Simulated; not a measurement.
# YbInNi4, PBE: a self-consistent calculation at fixed positions

Program: an electronic-structure code (development build), plane waves with its own PAW datasets. The cell is a known structure type with other elements put in, at an estimated volume. It was generated, and needn't be a real material.

## Input

Lengths are in Å, energies in eV and positions fractional. Keys for the starting density, mixing and convergence are left out.

```yaml
crystal:
  lattice:
    - [0.0, 3.5284553, 3.5284553]
    - [3.5284553, 0.0, 3.5284553]
    - [3.5284553, 3.5284553, 0.0]
  atoms:
    - { symbol: Yb, position: [0.75, 0.75, 0.75], spin: 1.0 }
    - { symbol: In, position: [0.0, 0.0, 0.0] }
    - { symbol: Ni, position: [0.37437, 0.37437, 0.37437], spin: 2.0 }
    - { symbol: Ni, position: [0.87689, 0.37437, 0.37437], spin: 2.0 }
    - { symbol: Ni, position: [0.37437, 0.37437, 0.87689], spin: 2.0 }
    - { symbol: Ni, position: [0.37437, 0.87689, 0.37437], spin: 2.0 }
kpoints:
  mp_grid: { grid: [5, 5, 5], shift: [0.0, 0.0, 0.0] }
magnetization:
  spin_polarized: true
scf:
  occupations: { method: gaussian, width: 0.0107 }
hamiltonian:
  pseudopotentials: { kind: paw }
  xc: pbe
basis:
  ecutwfc: 420
```

## Result

- Free energy: -42753.5135 eV per cell, -7125.5856 eV per atom (its zero depends on the PAW datasets)
- Energy extrapolated to zero smearing: -42753.5130 eV per cell
- Valence electrons: 109
- k-points at the start of the run: 10
- Spin: collinear
- Total spin moment of the cell: about 0.4 μB

Electrons near each atom are the smooth valence density's integral over a sphere (radii in Å: Yb 1.40, In 1.40, Ni 1.38). The spheres may overlap, only waves up to 11 Å⁻¹ are summed, and the values aren't ionic charges. The spin moments are the program's own, from other spheres that don't overlap.

| Atom | Electrons | Spin moment, μB |
|---|---|---|
| Yb 1 | 22.09 | 0.20 |
| In 2 | 11.43 | 0.00 |
| Ni 3 | 17.77 | 0.06 |
| Ni 4 | 17.77 | 0.06 |
| Ni 5 | 17.77 | 0.06 |
| Ni 6 | 17.77 | 0.06 |

Long-wave Fourier components of the smooth valence density, as its integral over the cell times exp(-iG·r), in electrons:

| h k l | d, Å | Re | Im |
|---|---|---|---|
| 0 0 1 | 4.074 | -12.0 | -2.84 |
| 0 1 0 | 4.074 | -12.0 | -2.84 |
| 1 0 0 | 4.074 | -12.0 | -2.84 |
| 1 1 1 | 4.074 | -12.0 | 2.84 |
| 0 1 1 | 3.529 | -9.80 | 0.00 |
| 1 0 1 | 3.529 | -9.80 | 0.00 |
| 1 1 0 | 3.529 | -9.80 | 0.00 |
| 0 1 -1 | 2.495 | 20.7 | 0.00 |
| 1 0 -1 | 2.495 | 20.7 | 0.00 |
| 1 1 2 | 2.495 | 20.7 | 0.00 |
| 1 -1 0 | 2.495 | 20.7 | 0.00 |
| 1 2 1 | 2.495 | 20.7 | 0.00 |
| 2 1 1 | 2.495 | 20.7 | 0.00 |
| 0 1 2 | 2.128 | 20.8 | -28.1 |

This state isn't known to be the ground state.
